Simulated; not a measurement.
# Li2Au4, a composed functional: a self-consistent calculation at fixed positions

Program: an electronic-structure code (development build), plane waves with its own PAW datasets. The cell is a known structure type with other elements put in, at an estimated volume. It was generated, and needn't be a real material.

## Input

Lengths are in Å, energies in eV and positions fractional. Keys for the starting density, mixing and convergence are left out.

```yaml
crystal:
  lattice:
    - [-2.1236, 3.270806, 3.718608]
    - [4.2472, 0.0, 0.0]
    - [2.1236, 3.270806, -3.718608]
  atoms:
    - { symbol: Li, position: [0.8, 0.55, 0.7] }
    - { symbol: Li, position: [0.2, 0.45, 0.3] }
    - { symbol: Au, position: [0.22, 0.17, 0.88] }
    - { symbol: Au, position: [0.62, 0.17, 0.28] }
    - { symbol: Au, position: [0.78, 0.83, 0.12] }
    - { symbol: Au, position: [0.38, 0.83, 0.72] }
kpoints:
  mp_grid: { grid: [2, 3, 2], shift: [0, 0, 0] }
magnetization:
  spin_polarized: false
scf:
  occupations: { method: gaussian, width: 0.0205 }
hamiltonian:
  pseudopotentials: { kind: paw }
  xc: { exchange: pbesol, correlation: pbesol, exx: { coeff: 0.303 } }
basis:
  ecutwfc: 420
```

## Result

The hybrid ran on the mesh above. Its free energy and density were then corrected to a 4×5×4 mesh, by adding the change that a PBEsol run showed between the two meshes.

- Free energy: -52627.3178 eV per cell, -8771.2196 eV per atom (its zero depends on the PAW datasets)
- Valence electrons: 82
- k-points at the start of the run: 6
- Spin: not polarised

Electrons near each atom are the smooth valence density's integral over a sphere (radii in Å: Li 1.40, Au 1.40). The spheres may overlap, only waves up to 11 Å⁻¹ are summed, and the values aren't ionic charges.

| Atom | Electrons |
|---|---|
| Li 1 | 2.62 |
| Li 2 | 2.62 |
| Au 3 | 18.20 |
| Au 4 | 18.20 |
| Au 5 | 18.20 |
| Au 6 | 18.20 |

Long-wave Fourier components of the smooth valence density, as its integral over the cell times exp(-iG·r), in electrons:

| h k l | d, Å | Re | Im |
|---|---|---|---|
| 0 0 1 | 4.912 | 15.5 | 0.00 |
| 1 0 0 | 4.912 | -15.5 | 0.00 |
| 1 0 -1 | 3.719 | -26.1 | 0.00 |
| 0 1 0 | 3.688 | 22.5 | 0.00 |
| 1 -1 -1 | 3.688 | 22.5 | 0.00 |
| 1 0 1 | 3.271 | 36.9 | 0.00 |
| 1 -1 -2 | 2.572 | 12.4 | 0.00 |
| 0 1 -1 | 2.572 | 12.4 | 0.00 |
| 1 1 0 | 2.572 | -12.4 | 0.00 |
| 2 -1 -1 | 2.572 | -12.4 | 0.00 |
| 0 0 2 | 2.456 | -19.2 | 0.00 |
| 2 0 0 | 2.456 | -19.2 | 0.00 |
| 0 1 2 | 2.447 | 17.9 | 0.00 |
| 1 1 1 | 2.447 | 17.8 | 0.00 |

This state isn't known to be the ground state.
